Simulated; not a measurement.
# Ni10Sc2, r2SCAN: a self-consistent calculation at fixed positions

Program: an electronic-structure code (development build), plane waves with its own PAW datasets. The cell is strained, with displaced atoms. It was generated, and needn't be a real material.

## Input

Lengths are in Å, energies in eV and positions fractional. Keys for the starting density, mixing and convergence are left out.

```yaml
crystal:
  lattice:
    - [4.768685, 0.011779, -0.009587]
    - [-2.374142, 4.14536, 0.006936]
    - [-0.015891, 0.0041, 7.67845]
  atoms:
    - { symbol: Ni, position: [0.474059, 0.981743, 0.251863] }
    - { symbol: Ni, position: [0.546606, 0.023237, 0.746124] }
    - { symbol: Ni, position: [0.491295, 0.514811, 0.282107] }
    - { symbol: Ni, position: [0.495766, 0.51541, 0.745677] }
    - { symbol: Ni, position: [0.066457, 0.480055, 0.226625] }
    - { symbol: Ni, position: [0.972854, 0.53532, 0.767142] }
    - { symbol: Sc, position: [0.928154, 0.970099, 0.003576] }
    - { symbol: Sc, position: [0.012748, 0.970263, 0.492795] }
    - { symbol: Ni, position: [0.376174, 0.673241, 0.041127] }
    - { symbol: Ni, position: [0.289963, 0.692978, 0.481058] }
    - { symbol: Ni, position: [0.683657, 0.317017, 0.994972] }
    - { symbol: Ni, position: [0.640474, 0.3465, 0.509238] }
kpoints:
  mp_grid: { grid: [4, 4, 3], shift: [0.0, 0.5, 0.0] }
magnetization:
  spin_polarized: false
scf:
  occupations: { method: fermi_dirac }
  lower_state_search: "off"
hamiltonian:
  pseudopotentials: { kind: paw }
  xc: r2scan
basis:
  ecutwfc: 500
```

## Result

- Free energy: -62732.2448 eV per cell, -5227.6871 eV per atom (its zero depends on the PAW datasets)
- Energy extrapolated to zero smearing: -62732.0239 eV per cell
- Valence electrons: 202
- k-points at the start of the run: 24
- Spin: not polarised

Electrons near each atom are the smooth valence density's integral over a sphere (radii in Å: Ni 1.38, Sc 1.40). The spheres may overlap, only waves up to 11 Å⁻¹ are summed, and the values aren't ionic charges.

| Atom | Electrons |
|---|---|
| Ni 1 | 18.43 |
| Ni 2 | 18.03 |
| Ni 3 | 18.60 |
| Ni 4 | 17.99 |
| Ni 5 | 18.82 |
| Ni 6 | 18.08 |
| Sc 7 | 9.62 |
| Sc 8 | 9.64 |
| Ni 9 | 18.75 |
| Ni 10 | 18.31 |
| Ni 11 | 18.09 |
| Ni 12 | 18.09 |

Long-wave Fourier components of the smooth valence density, as the integral over the cell of the density times exp(-iG·r), in electrons:

| h k l | d, Å | Re | Im |
|---|---|---|---|
| 0 0 1 | 7.678 | -0.59 | -5.12 |
| 0 1 0 | 4.151 | -42.6 | 8.28 |
| 1 0 0 | 4.144 | -47.4 | 0.19 |
| 1 -1 0 | 4.126 | -44.0 | 4.99 |
| 0 0 2 | 3.839 | -15.2 | -0.76 |
| 0 1 1 | 3.653 | 4.95 | -1.66 |
| 1 0 -1 | 3.651 | 24.5 | 6.49 |
| 0 1 -1 | 3.650 | -4.90 | -3.68 |
| 1 0 1 | 3.642 | -17.4 | 12.8 |
| 1 -1 -1 | 3.641 | -20.5 | 11.4 |
| 1 -1 1 | 3.629 | 12.3 | 13.3 |
| 1 0 -2 | 2.821 | 15.4 | 6.19 |
| 0 1 2 | 2.820 | 13.9 | -2.65 |
| 0 1 -2 | 2.817 | 12.5 | -0.65 |

This state isn't known to be the ground state. Spin polarisation was switched off, and a magnetic state may lie much lower.
